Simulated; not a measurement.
# Ca2Al4, r2SCAN: a self-consistent calculation at fixed positions

Program: an electronic-structure code (development build), plane waves with its own PAW datasets. The cell is strained, with displaced atoms. It was generated, and needn't be a real material.

## Input

Lengths are in Å, energies in eV and positions fractional. Keys for the starting density, mixing and convergence are left out.

```yaml
crystal:
  lattice:
    - [-0.025955, 4.056666, 4.067987]
    - [4.048832, 0.003967, 4.038065]
    - [4.098857, 4.076769, -0.046058]
  atoms:
    - { symbol: Ca, position: [0.126197, 0.127282, 0.131183] }
    - { symbol: Ca, position: [0.874784, 0.881786, 0.877662] }
    - { symbol: Al, position: [0.494859, 0.499154, 0.497395] }
    - { symbol: Al, position: [0.016206, 0.499458, 0.50128] }
    - { symbol: Al, position: [0.502817, 0.499717, 0.996905] }
    - { symbol: Al, position: [0.492202, 0.995777, 0.503434] }
kpoints:
  mp_grid: { grid: [4, 4, 4], shift: [0.0, 0.0, 0.5] }
magnetization:
  spin_polarized: false
scf:
  occupations: { method: fermi_dirac, width: 0.0102 }
  lower_state_search: "off"
hamiltonian:
  pseudopotentials: { kind: paw }
  xc: r2scan
basis:
  ecutwfc: 500
```

## Result

- Free energy: -5807.0065 eV per cell, -967.8344 eV per atom (its zero depends on the PAW datasets)
- Energy extrapolated to zero smearing: -5807.0059 eV per cell
- Valence electrons: 32
- k-points at the start of the run: 32
- Spin: not polarised

Electrons near each atom are the smooth valence density's integral over a sphere (radii in Å: Ca 1.40, Al 1.40). The spheres may overlap, only waves up to 11 Å⁻¹ are summed, and the values aren't ionic charges.

| Atom | Electrons |
|---|---|
| Ca 1 | 8.44 |
| Ca 2 | 8.44 |
| Al 3 | 1.98 |
| Al 4 | 1.98 |
| Al 5 | 1.94 |
| Al 6 | 1.98 |

Long-wave Fourier components of the smooth valence density, as the integral over the cell of the density times exp(-iG·r), in electrons:

| h k l | d, Å | Re | Im |
|---|---|---|---|
| 0 0 1 | 4.751 | 7.25 | -0.24 |
| 1 0 0 | 4.720 | 7.42 | -0.31 |
| 1 1 1 | 4.680 | -7.47 | 0.47 |
| 0 1 0 | 4.674 | 7.61 | -0.28 |
| 0 1 1 | 4.086 | 0.08 | -0.02 |
| 1 1 0 | 4.075 | 0.12 | 0.05 |
| 1 0 1 | 4.065 | -0.19 | 0.25 |
| 1 0 -1 | 2.913 | 10.8 | 0.38 |
| 1 1 2 | 2.890 | -10.7 | 1.02 |
| 0 1 -1 | 2.884 | 10.7 | -0.02 |
| 1 -1 0 | 2.873 | 10.7 | 0.32 |
| 2 1 1 | 2.872 | -10.7 | 0.58 |
| 1 2 1 | 2.859 | -10.6 | 1.04 |
| 0 1 2 | 2.480 | -6.86 | 0.55 |

This state isn't known to be the ground state.
